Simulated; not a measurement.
# NdO3V, a composed functional: a self-consistent calculation at fixed positions

Program: an electronic-structure code (development build), plane waves with its own PAW datasets. The cell is a slab in vacuum. It was generated, and needn't be a real material.

## Input

Lengths are in Å, energies in eV and positions fractional. Keys for the starting density, mixing and convergence are left out.

```yaml
crystal:
  lattice:
    - [3.909239, 0.0, 0.0]
    - [0.008291, 3.915231, 0.0]
    - [0.0, 0.0, 18.93894526]
  atoms:
    - { symbol: Nd, position: [0.984952, 0.004734, 0.44953145], spin: 3.0 }
    - { symbol: O, position: [0.990162, 0.503346, 0.55118937] }
    - { symbol: O, position: [0.48602, 0.999876, 0.54971578] }
    - { symbol: O, position: [0.502823, 0.510556, 0.44881063] }
    - { symbol: V, position: [0.498814, 0.500426, 0.55003891], spin: 2.0 }
kpoints:
  mp_grid: { grid: [5, 5, 1], shift: [0.0, 0.5, 0.0] }
magnetization:
  spin_polarized: true
scf:
  occupations: { method: fermi_dirac }
hamiltonian:
  pseudopotentials: { kind: paw }
  xc: { exchange: r2scan, correlation: pbe }
efield:
  axis: 3
  dipole_correction: true
basis:
  ecutwfc: 500
```

## Result

- Free energy: -11971.9981 eV per cell, -2394.3996 eV per atom (its zero depends on the PAW datasets)
- Energy extrapolated to zero smearing: -11971.9408 eV per cell
- Valence electrons: 45
- k-points at the start of the run: 13
- Spin: collinear
- Total spin moment of the cell: about 5.0 μB

Electrons near each atom are the smooth valence density's integral over a sphere (radii in Å: Nd 1.40, O 0.95, V 1.40). The spheres may overlap, only waves up to 11 Å⁻¹ are summed, and the values aren't ionic charges. The spin moments are the program's own, from other spheres that don't overlap.

| Atom | Electrons | Spin moment, μB |
|---|---|---|
| Nd 1 | 11.42 | 3.41 |
| O 2 | 5.71 | -0.10 |
| O 3 | 5.71 | -0.08 |
| O 4 | 5.67 | -0.02 |
| V 5 | 12.86 | 1.15 |

Long-wave Fourier components of the smooth valence density, as the integral over the cell of the density times exp(-iG·r), in electrons:

| h k l | d, Å | Re | Im |
|---|---|---|---|
| 0 0 1 | 18.939 | -42.2 | 1.59 |
| 0 0 2 | 9.470 | 34.4 | -3.20 |
| 0 0 3 | 6.313 | -23.4 | 4.61 |
| 0 0 4 | 4.735 | 11.1 | -5.59 |
| 0 1 0 | 3.915 | -6.14 | 0.23 |
| 1 0 0 | 3.909 | -6.20 | 0.71 |
| 0 1 1 | 3.834 | 5.81 | -4.02 |
| 0 1 -1 | 3.834 | 5.83 | 3.59 |
| 1 0 1 | 3.829 | 6.24 | -4.36 |
| 1 0 -1 | 3.829 | 5.57 | 3.03 |
| 0 0 5 | 3.788 | 0.47 | 6.01 |
| 0 1 2 | 3.618 | -4.89 | 7.17 |
| 0 1 -2 | 3.618 | -4.92 | -6.81 |
| 1 0 2 | 3.613 | -5.67 | 7.34 |

This state isn't known to be the ground state. An open f shell has many self-consistent states, and a run often ends in a higher one.
